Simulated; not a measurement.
# B2DyV3, r2SCAN: a self-consistent calculation at fixed positions

Program: an electronic-structure code (development build), plane waves with its own PAW datasets. The cell is a known structure type with other elements put in, at an estimated volume. It was generated, and needn't be a real material.

## Input

Lengths are in Å, energies in eV and positions fractional. Keys for the starting density, mixing and convergence are left out.

```yaml
crystal:
  lattice:
    - [5.42452558, 0.0, 0.0]
    - [-2.71226279, 4.69778146, 0.0]
    - [0.0, 0.0, 3.12439862]
  atoms:
    - { symbol: B, position: [0.3333, 0.6667, 0.0] }
    - { symbol: B, position: [0.6666, 0.3333, 0.0] }
    - { symbol: Dy, position: [0.0, 0.0, 0.0] }
    - { symbol: V, position: [0.5, 0.0, 0.5] }
    - { symbol: V, position: [0.5, 0.5, 0.5] }
    - { symbol: V, position: [0.0, 0.5, 0.5] }
kpoints:
  mp_grid: { grid: [4, 4, 6], shift: [0.0, 0.0, 0.0] }
magnetization:
  spin_polarized: true
scf:
  occupations: { method: fermi_dirac }
hamiltonian:
  pseudopotentials: { kind: paw }
  xc: r2scan
basis:
  ecutwfc: 500
```

## Result

- Free energy: -19684.1738 eV per cell, -3280.6956 eV per atom (its zero depends on the PAW datasets)
- Energy extrapolated to zero smearing: -19684.0926 eV per cell
- Valence electrons: 65
- k-points at the start of the run: 52 (the crystal's symmetry wasn't imposed)
- Spin: collinear
- Total spin moment of the cell: about 5.3 μB

Electrons near each atom are the smooth valence density's integral over a sphere (radii in Å: B 1.15, Dy 1.40, V 1.40). The spheres may overlap, only waves up to 11 Å⁻¹ are summed, and the values aren't ionic charges. The spin moments are the program's own, from other spheres that don't overlap.

| Atom | Electrons | Spin moment, μB |
|---|---|---|
| B 1 | 3.03 | -0.02 |
| B 2 | 3.03 | -0.02 |
| Dy 3 | 17.88 | 5.06 |
| V 4 | 12.54 | 0.03 |
| V 5 | 12.54 | 0.03 |
| V 6 | 12.54 | 0.03 |

Long-wave Fourier components of the smooth valence density, as its integral over the cell times exp(-iG·r), in electrons:

| h k l | d, Å | Re | Im |
|---|---|---|---|
| 0 1 0 | 4.698 | 3.16 | 0.00 |
| 1 0 0 | 4.698 | 3.15 | 0.00 |
| 1 -1 0 | 4.698 | 3.15 | 0.00 |
| 0 0 1 | 3.124 | -9.96 | 0.00 |
| 1 1 0 | 2.712 | 6.40 | 0.00 |
| 1 -2 0 | 2.712 | 6.40 | 0.00 |
| 2 -1 0 | 2.712 | 6.40 | 0.00 |
| 0 1 1 | 2.602 | 17.5 | 0.00 |
| 0 1 -1 | 2.602 | 17.5 | 0.00 |
| 1 0 1 | 2.602 | 17.5 | 0.00 |
| 1 0 -1 | 2.602 | 17.5 | 0.00 |
| 1 -1 1 | 2.602 | 17.5 | 0.00 |
| 1 -1 -1 | 2.602 | 17.5 | 0.00 |
| 0 2 0 | 2.349 | 29.3 | 0.00 |

This state isn't known to be the ground state. An open f shell has many self-consistent states, and a run often ends in a higher one.
